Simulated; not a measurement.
# Cr4, LDA: a self-consistent calculation at fixed positions

Program: an electronic-structure code (development build), plane waves with its own PAW datasets. The cell is strained, with displaced atoms. It was generated, and needn't be a real material.

## Input

Lengths are in Å, energies in eV and positions fractional. Keys for the starting density, mixing and convergence are left out.

```yaml
crystal:
  lattice:
    - [4.256575, 2.346122, -0.05387]
    - [-1.407704, 2.326802, -0.062892]
    - [1.431772, 2.222588, 4.425921]
  atoms:
    - { symbol: Cr, position: [0.021941, 0.361583, 0.263835] }
    - { symbol: Cr, position: [0.515401, 0.806621, 0.258192] }
    - { symbol: Cr, position: [0.468909, 0.11104, 0.729727] }
    - { symbol: Cr, position: [0.930995, 0.642355, 0.782496] }
kpoints:
  mp_grid: { grid: [4, 7, 4], shift: [0.5, 0.5, 0.0] }
magnetization:
  spin_polarized: false
scf:
  occupations: { method: methfessel_paxton, width: 0.1667 }
  lower_state_search: "off"
hamiltonian:
  pseudopotentials: { kind: paw }
  xc: lda
basis:
  ecutwfc: 420
```

## Result

- Free energy: -13288.0540 eV per cell, -3322.0135 eV per atom (its zero depends on the PAW datasets)
- Energy extrapolated to zero smearing: -13288.0527 eV per cell
- Valence electrons: 56
- k-points at the start of the run: 56
- Spin: not polarised

Electrons near each atom are the smooth valence density's integral over a sphere (radii in Å: Cr 1.40). The spheres may overlap, only waves up to 11 Å⁻¹ are summed, and the values aren't ionic charges.

| Atom | Electrons |
|---|---|
| Cr 1 | 13.30 |
| Cr 2 | 13.38 |
| Cr 3 | 13.33 |
| Cr 4 | 13.33 |

Long-wave Fourier components of the smooth valence density, as its integral over the cell times exp(-iG·r), in electrons:

| h k l | d, Å | Re | Im |
|---|---|---|---|
| 0 0 1 | 4.480 | -0.72 | -0.28 |
| 1 0 0 | 4.312 | -0.90 | 2.12 |
| 1 0 1 | 4.227 | 0.16 | 0.45 |
| 0 1 0 | 2.633 | -1.35 | 2.66 |
| 1 0 -1 | 2.571 | 4.48 | 1.61 |
| 0 1 1 | 2.565 | -1.16 | 5.87 |
| 1 0 2 | 2.517 | -0.57 | 4.28 |
| 2 0 1 | 2.428 | -13.6 | -1.97 |
| 1 -1 0 | 2.412 | -13.1 | 0.50 |
| 1 1 1 | 2.329 | -18.8 | -3.32 |
| 0 0 2 | 2.240 | -28.3 | 3.09 |
| 2 0 0 | 2.156 | 24.8 | 4.79 |
| 1 -1 1 | 2.151 | 25.6 | -2.04 |
| 2 0 2 | 2.114 | -24.6 | -2.20 |

This state isn't known to be the ground state.
